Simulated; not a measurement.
# C2NPH6, r2SCAN50: a self-consistent calculation at fixed positions

Program: an electronic-structure code (development build), plane waves with its own PAW datasets. The system is an isolated atom, molecule or cluster in a periodic box.

## Input

Lengths are in Å, energies in eV and positions fractional. Keys for the starting density, mixing and convergence are left out.

```yaml
crystal:
  lattice:
    - [11.876736, 0.0, 0.0]
    - [0.0, 14.385412, 0.0]
    - [0.0, 0.0, 11.511593]
  atoms:
    - { symbol: C, position: [0.509230215, 0.377884009, 0.508247053] }
    - { symbol: "N", position: [0.459652826, 0.448009619, 0.451163307] }
    - { symbol: C, position: [0.450421262, 0.540487341, 0.511279022] }
    - { symbol: P, position: [0.581375223, 0.604811698, 0.495065583] }
    - { symbol: H, position: [0.539077541, 0.389012308, 0.588847232] }
    - { symbol: H, position: [0.510519765, 0.316253037, 0.465719704] }
    - { symbol: H, position: [0.383053919, 0.575518564, 0.472312554] }
    - { symbol: H, position: [0.431346416, 0.528650065, 0.604795749] }
    - { symbol: H, position: [0.541102801, 0.683746963, 0.441722561] }
    - { symbol: H, position: [0.616946081, 0.558614184, 0.395204251] }
kpoints:
  mp_grid: { grid: [1, 1, 1], shift: [0, 0, 0] }
magnetization:
  spin_polarized: false
scf:
  occupations: { method: fermi_dirac }
hamiltonian:
  pseudopotentials: { kind: paw }
  xc: r2scan50
basis:
  ecutwfc: 500
```

## Result

- Free energy: -1740.3151 eV per cell, -174.0315 eV per atom (its zero depends on the PAW datasets)
- Valence electrons: 24
- k-points at the start of the run: 1
- Spin: not polarised

Electrons near each atom are the smooth valence density's integral over a sphere (radii in Å: C 1.06, N 1.02, P 1.39, H 0.66). The spheres may overlap, only waves up to 11 Å⁻¹ are summed, and the values aren't ionic charges.

| Atom | Electrons |
|---|---|
| C 1 | 4.76 |
| N 2 | 5.23 |
| C 3 | 4.61 |
| P 4 | 5.25 |
| H 5 | 0.99 |
| H 6 | 0.98 |
| H 7 | 0.94 |
| H 8 | 0.86 |
| H 9 | 0.79 |
| H 10 | 0.77 |

Long-wave Fourier components of the smooth valence density, as its integral over the cell times exp(-iG·r), in electrons:

| h k l | d, Å | Re | Im |
|---|---|---|---|
| 0 1 0 | 14.385 | -19.4 | -0.01 |
| 1 0 0 | 11.877 | -21.5 | 0.26 |
| 0 0 1 | 11.512 | -22.1 | -1.44 |
| 1 1 0 | 9.159 | 16.0 | 1.10 |
| 1 -1 0 | 9.159 | 18.6 | -0.24 |
| 0 1 1 | 8.988 | 18.0 | 1.24 |
| 0 1 -1 | 8.988 | 17.6 | -1.04 |
| 1 0 1 | 8.266 | 20.0 | 1.11 |
| 1 0 -1 | 8.266 | 19.6 | -1.38 |
| 0 2 0 | 7.193 | 9.17 | -0.11 |
| 1 1 1 | 7.167 | -15.1 | -1.73 |
| 1 1 -1 | 7.167 | -14.5 | -0.63 |
| 1 -1 1 | 7.167 | -17.0 | -1.17 |
| 1 -1 -1 | 7.167 | -17.1 | 1.60 |

This state isn't known to be the ground state.
